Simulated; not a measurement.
# PrHg, PBE: a self-consistent calculation at fixed positions

Program: an electronic-structure code (development build), plane waves with its own PAW datasets. The cell is strained, with displaced atoms. It was generated, and needn't be a real material.

## Input

Lengths are in Å, energies in eV and positions fractional. Keys for the starting density, mixing and convergence are left out.

```yaml
crystal:
  lattice:
    - [3.777325, -0.006811, 0.032902]
    - [-0.006811, 3.772701, -0.007435]
    - [0.032902, -0.007435, 3.749154]
  atoms:
    - { symbol: Pr, position: [0.481083, 0.48047, 0.511875] }
    - { symbol: Hg, position: [0.051561, 0.957104, 0.016946] }
kpoints:
  mp_grid: { grid: [5, 5, 5], shift: [0.0, 0.5, 0.0] }
magnetization:
  spin_polarized: false
scf:
  occupations: { method: fermi_dirac }
  lower_state_search: "off"
hamiltonian:
  pseudopotentials: { kind: paw }
  xc: pbe
basis:
  ecutwfc: 420
```

## Result

- Free energy: -20748.1858 eV per cell, -10374.0929 eV per atom (its zero depends on the PAW datasets)
- Energy extrapolated to zero smearing: -20747.9403 eV per cell
- Valence electrons: 33
- k-points at the start of the run: 63
- Spin: not polarised

Electrons near each atom are the smooth valence density's integral over a sphere (radii in Å: Pr 1.40, Hg 1.40). The spheres may overlap, only waves up to 11 Å⁻¹ are summed, and the values aren't ionic charges.

| Atom | Electrons |
|---|---|
| Pr 1 | 10.44 |
| Hg 2 | 18.71 |

Long-wave Fourier components of the smooth valence density, as its integral over the cell times exp(-iG·r), in electrons:

| h k l | d, Å | Re | Im |
|---|---|---|---|
| 1 0 0 | 3.777 | 6.65 | -5.59 |
| 0 1 0 | 3.773 | 6.88 | 3.03 |
| 0 0 1 | 3.749 | 7.29 | -1.01 |
| 1 0 1 | 2.684 | 14.9 | -4.49 |
| 1 -1 0 | 2.674 | 13.9 | -6.29 |
| 1 1 0 | 2.664 | 15.7 | 0.50 |
| 0 1 -1 | 2.664 | 14.9 | 5.01 |
| 0 1 1 | 2.654 | 15.6 | 2.03 |
| 1 0 -1 | 2.638 | 15.3 | -1.51 |
| 1 -1 1 | 2.193 | 3.50 | -5.43 |
| 1 1 1 | 2.182 | 5.48 | -1.93 |
| 1 1 -1 | 2.162 | 5.65 | -0.53 |
| 1 -1 -1 | 2.162 | 4.50 | -4.26 |
| 2 0 0 | 1.888 | 7.52 | -3.75 |

This state isn't known to be the ground state.
